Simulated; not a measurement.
# Tm2Rh4Ge4, PBE: a self-consistent calculation at fixed positions

Program: an electronic-structure code (development build), plane waves with its own PAW datasets. The cell is strained, with displaced atoms. It was generated, and needn't be a real material.

## Input

Lengths are in Å, energies in eV and positions fractional. Keys for the starting density, mixing and convergence are left out.

```yaml
crystal:
  lattice:
    - [-2.009511, 2.037425, 5.083171]
    - [4.068919, 0.009906, 0.016041]
    - [0.019812, 8.159434, 0.004043]
  atoms:
    - { symbol: Tm, position: [0.94334, 0.986119, 0.014164] }
    - { symbol: Tm, position: [0.936302, 0.941474, 0.521161] }
    - { symbol: Rh, position: [0.487251, 0.166769, 0.642132] }
    - { symbol: Rh, position: [0.55599, 0.309185, 0.110044] }
    - { symbol: Rh, position: [0.512148, 0.750929, 0.860681] }
    - { symbol: Rh, position: [0.504082, 0.746915, 0.374683] }
    - { symbol: Ge, position: [0.76404, 0.278904, 0.279961] }
    - { symbol: Ge, position: [0.732791, 0.33284, 0.819285] }
    - { symbol: Ge, position: [0.263094, 0.682657, 0.165254] }
    - { symbol: Ge, position: [0.232898, 0.535986, 0.705006] }
kpoints:
  mp_grid: { grid: [4, 5, 3], shift: [0.0, 0.5, 0.0] }
magnetization:
  spin_polarized: false
scf:
  occupations: { method: fermi_dirac }
  lower_state_search: "off"
hamiltonian:
  pseudopotentials: { kind: paw }
  xc: pbe
basis:
  ecutwfc: 420
```

## Result

- Free energy: -68618.4670 eV per cell, -6861.8467 eV per atom (its zero depends on the PAW datasets)
- Energy extrapolated to zero smearing: -68618.0741 eV per cell
- Valence electrons: 170
- k-points at the start of the run: 31
- Spin: not polarised

Electrons near each atom are the smooth valence density's integral over a sphere (radii in Å: Tm 1.40, Rh 1.40, Ge 1.40). The spheres may overlap, only waves up to 11 Å⁻¹ are summed, and the values aren't ionic charges.

| Atom | Electrons |
|---|---|
| Tm 1 | 21.07 |
| Tm 2 | 20.90 |
| Rh 3 | 16.57 |
| Rh 4 | 16.82 |
| Rh 5 | 16.80 |
| Rh 6 | 16.59 |
| Ge 7 | 13.94 |
| Ge 8 | 13.99 |
| Ge 9 | 13.28 |
| Ge 10 | 13.47 |

Long-wave Fourier components of the smooth valence density, as its integral over the cell times exp(-iG·r), in electrons:

| h k l | d, Å | Re | Im |
|---|---|---|---|
| 0 0 1 | 7.571 | 7.39 | 4.39 |
| 1 0 1 | 5.220 | 3.60 | 1.55 |
| 1 0 0 | 5.090 | -19.8 | 19.8 |
| 0 1 0 | 3.788 | 13.4 | 2.66 |
| 1 0 2 | 3.788 | 11.7 | 2.24 |
| 0 0 2 | 3.786 | 0.33 | -10.5 |
| 1 -1 0 | 3.768 | -1.61 | 14.6 |
| 1 0 -1 | 3.642 | -5.91 | 6.04 |
| 0 1 1 | 3.596 | -3.37 | -5.98 |
| 1 -1 1 | 3.574 | -2.34 | 2.19 |
| 0 1 -1 | 3.213 | -10.1 | -4.19 |
| 1 -1 -1 | 3.203 | -2.16 | -5.70 |
| 0 1 2 | 2.888 | 22.6 | 9.00 |
| 1 -1 2 | 2.874 | 24.9 | -4.47 |

This state isn't known to be the ground state.
